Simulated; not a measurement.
# Pd2Bi4, r2SCAN: a self-consistent calculation at fixed positions

Program: an electronic-structure code (development build), plane waves with its own PAW datasets. The cell is a known structure type with other elements put in, at an estimated volume. It was generated, and needn't be a real material.

## Input

Lengths are in Å, energies in eV and positions fractional. Keys for the starting density, mixing and convergence are left out.

```yaml
crystal:
  lattice:
    - [0.0, 4.090239, 0.0]
    - [6.481171, -2.04512, 0.0]
    - [1.063502, 0.0, -5.477242]
  atoms:
    - { symbol: Pd, position: [0.23124, 0.46248, 0.6517] }
    - { symbol: Pd, position: [0.76876, 0.53752, 0.3483] }
    - { symbol: Bi, position: [0.41717, 0.83434, 0.3019] }
    - { symbol: Bi, position: [0.58283, 0.16566, 0.6981] }
    - { symbol: Bi, position: [0.15928, 0.31856, 0.17996] }
    - { symbol: Bi, position: [0.84072, 0.68144, 0.82004] }
kpoints:
  mp_grid: { grid: [5, 3, 4], shift: [0.0, 0.0, 0.0] }
magnetization:
  spin_polarized: false
scf:
  occupations: { method: tetrahedron }
  lower_state_search: "off"
hamiltonian:
  pseudopotentials: { kind: paw }
  xc: r2scan
basis:
  ecutwfc: 500
```

## Result

- Free energy: -63616.3686 eV per cell, -10602.7281 eV per atom (its zero depends on the PAW datasets)
- Valence electrons: 96
- k-points at the start of the run: 31
- Spin: not polarised

Electrons near each atom are the smooth valence density's integral over a sphere (radii in Å: Pd 1.40, Bi 1.40). The spheres may overlap, only waves up to 11 Å⁻¹ are summed, and the values aren't ionic charges.

| Atom | Electrons |
|---|---|
| Pd 1 | 17.60 |
| Pd 2 | 17.60 |
| Bi 3 | 12.86 |
| Bi 4 | 12.86 |
| Bi 5 | 12.86 |
| Bi 6 | 12.86 |

Long-wave Fourier components of the smooth valence density, as its integral over the cell times exp(-iG·r), in electrons:

| h k l | d, Å | Re | Im |
|---|---|---|---|
| 0 1 0 | 6.362 | -29.3 | 0.00 |
| 0 0 1 | 5.477 | -15.6 | 0.00 |
| 0 1 1 | 4.608 | 14.7 | 0.00 |
| 1 -1 0 | 3.894 | -3.29 | 0.00 |
| 1 0 0 | 3.894 | -3.29 | 0.00 |
| 0 1 -1 | 3.808 | 3.57 | 0.00 |
| 1 -1 -1 | 3.265 | 6.05 | 0.00 |
| 1 0 1 | 3.265 | 6.06 | 0.00 |
| 0 2 0 | 3.181 | 2.71 | 0.00 |
| 1 -1 1 | 3.090 | 7.29 | 0.00 |
| 1 0 -1 | 3.090 | 7.30 | 0.00 |
| 0 2 1 | 3.011 | 1.29 | 0.00 |
| 1 -2 0 | 2.944 | -23.4 | 0.00 |
| 1 1 0 | 2.944 | -23.4 | 0.00 |

This state isn't known to be the ground state.
